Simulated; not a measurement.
# H2Al2Si2, a composed functional: a self-consistent calculation at fixed positions

Program: an electronic-structure code (development build), plane waves with its own PAW datasets. The cell is a known structure type with other elements put in, at an estimated volume. It was generated, and needn't be a real material.

## Input

Lengths are in Å, energies in eV and positions fractional. Keys for the starting density, mixing and convergence are left out.

```yaml
crystal:
  lattice:
    - [3.646855, 0.0, 0.0]
    - [0.0, 3.646855, 0.0]
    - [0.0, 0.0, 5.528051]
  atoms:
    - { symbol: H, position: [0.0, 0.0, 0.0] }
    - { symbol: H, position: [0.5, 0.5, 0.0] }
    - { symbol: Al, position: [0.5, 0.0, 0.727] }
    - { symbol: Al, position: [0.0, 0.5, 0.273] }
    - { symbol: Si, position: [0.5, 0.0, 0.28] }
    - { symbol: Si, position: [0.0, 0.5, 0.72] }
kpoints:
  mp_grid: { grid: [5, 5, 3], shift: [0.5, 0.5, 0.0] }
magnetization:
  spin_polarized: false
scf:
  occupations: { method: gaussian, width: 0.1366 }
  lower_state_search: "off"
hamiltonian:
  pseudopotentials: { kind: paw }
  xc: { exchange: r2scan, correlation: pbe }
basis:
  ecutwfc: 500
```

## Result

- Free energy: -2386.2116 eV per cell, -397.7019 eV per atom (its zero depends on the PAW datasets)
- Energy extrapolated to zero smearing: -2386.1977 eV per cell
- Valence electrons: 16
- k-points at the start of the run: 12
- Spin: not polarised

Electrons near each atom are the smooth valence density's integral over a sphere (radii in Å: H 0.66, Al 1.40, Si 1.40). The spheres may overlap, only waves up to 11 Å⁻¹ are summed, and the values aren't ionic charges.

| Atom | Electrons |
|---|---|
| H 1 | 0.53 |
| H 2 | 0.53 |
| Al 3 | 2.16 |
| Al 4 | 2.16 |
| Si 5 | 3.35 |
| Si 6 | 3.35 |

Long-wave Fourier components of the smooth valence density, as its integral over the cell times exp(-iG·r), in electrons:

| h k l | d, Å | Re | Im |
|---|---|---|---|
| 0 0 1 | 5.528 | 0.10 | 0.00 |
| 0 1 1 | 3.044 | 0.00 | -1.20 |
| 0 1 -1 | 3.044 | 0.00 | 1.20 |
| 1 0 1 | 3.044 | 0.00 | 1.20 |
| 1 0 -1 | 3.044 | 0.00 | -1.20 |
| 0 0 2 | 2.764 | -0.87 | 0.00 |
| 1 1 0 | 2.579 | -0.23 | 0.00 |
| 1 -1 0 | 2.579 | -0.23 | 0.00 |
| 1 1 1 | 2.337 | 1.19 | 0.00 |
| 1 1 -1 | 2.337 | 1.19 | 0.00 |
| 1 -1 1 | 2.337 | 1.19 | 0.00 |
| 1 -1 -1 | 2.337 | 1.19 | 0.00 |
| 0 1 2 | 2.203 | 0.00 | 0.13 |
| 0 1 -2 | 2.203 | 0.00 | -0.13 |

This state isn't known to be the ground state.
